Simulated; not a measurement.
# CdF3H, PBE: a self-consistent calculation at fixed positions

Program: an electronic-structure code (development build), plane waves with its own PAW datasets. The system is an isolated atom, molecule or cluster in a periodic box.

## Input

Lengths are in Å, energies in eV and positions fractional. Keys for the starting density, mixing and convergence are left out.

```yaml
crystal:
  lattice:
    - [12.031339, 0.0, 0.0]
    - [0.0, 11.800198, 0.0]
    - [0.0, 0.0, 12.391956]
  atoms:
    - { symbol: Cd, position: [0.464307159, 0.490478841, 0.506572692] }
    - { symbol: F, position: [0.429945708, 0.414645799, 0.373959564] }
    - { symbol: F, position: [0.614831668, 0.538426026, 0.500705719] }
    - { symbol: F, position: [0.442253359, 0.392712958, 0.626040436] }
    - { symbol: H, position: [0.385168332, 0.607287042, 0.51481201] }
kpoints:
  mp_grid: { grid: [1, 1, 1], shift: [0.0, 0.0, 0.0] }
magnetization:
  spin_polarized: true
scf:
  occupations: { method: fermi_dirac, width: 0.0226 }
hamiltonian:
  pseudopotentials: { kind: paw }
  xc: pbe
total_charge: 1
basis:
  ecutwfc: 420
```

## Result

- Free energy: -10678.3911 eV per cell, -2135.6782 eV per atom (its zero depends on the PAW datasets)
- Energy extrapolated to zero smearing: -10678.3884 eV per cell
- Valence electrons: 41
- k-points at the start of the run: 1
- Spin: collinear
- Total spin moment of the cell: about -1.0 μB

Electrons near each atom are the smooth valence density's integral over a sphere (radii in Å: Cd 1.40, F 0.96, H 0.66). The spheres may overlap, only waves up to 11 Å⁻¹ are summed, and the values aren't ionic charges. The spin moments are the program's own, from other spheres that don't overlap.

| Atom | Electrons | Spin moment, μB |
|---|---|---|
| Cd 1 | 19.30 | -0.11 |
| F 2 | 6.49 | -0.36 |
| F 3 | 6.51 | -0.33 |
| F 4 | 6.51 | -0.26 |
| H 5 | 0.45 | 0.09 |

Long-wave Fourier components of the smooth valence density, as its integral over the cell times exp(-iG·r), in electrons:

| h k l | d, Å | Re | Im |
|---|---|---|---|
| 0 0 1 | 12.392 | -36.0 | 0.86 |
| 1 0 0 | 12.031 | -36.7 | -5.43 |
| 0 1 0 | 11.800 | -37.2 | -6.88 |
| 1 0 1 | 8.632 | 32.0 | 2.77 |
| 1 0 -1 | 8.632 | 32.3 | 4.67 |
| 0 1 1 | 8.546 | 33.7 | 4.02 |
| 0 1 -1 | 8.546 | 32.6 | 4.91 |
| 1 1 0 | 8.425 | 29.3 | 11.0 |
| 1 -1 0 | 8.425 | 37.4 | -2.19 |
| 1 1 1 | 6.967 | -26.9 | -6.91 |
| 1 1 -1 | 6.967 | -26.2 | -7.97 |
| 1 -1 1 | 6.967 | -31.9 | 1.95 |
| 1 -1 -1 | 6.967 | -33.6 | 0.83 |
| 0 0 2 | 6.196 | 24.4 | -1.61 |

This state isn't known to be the ground state.
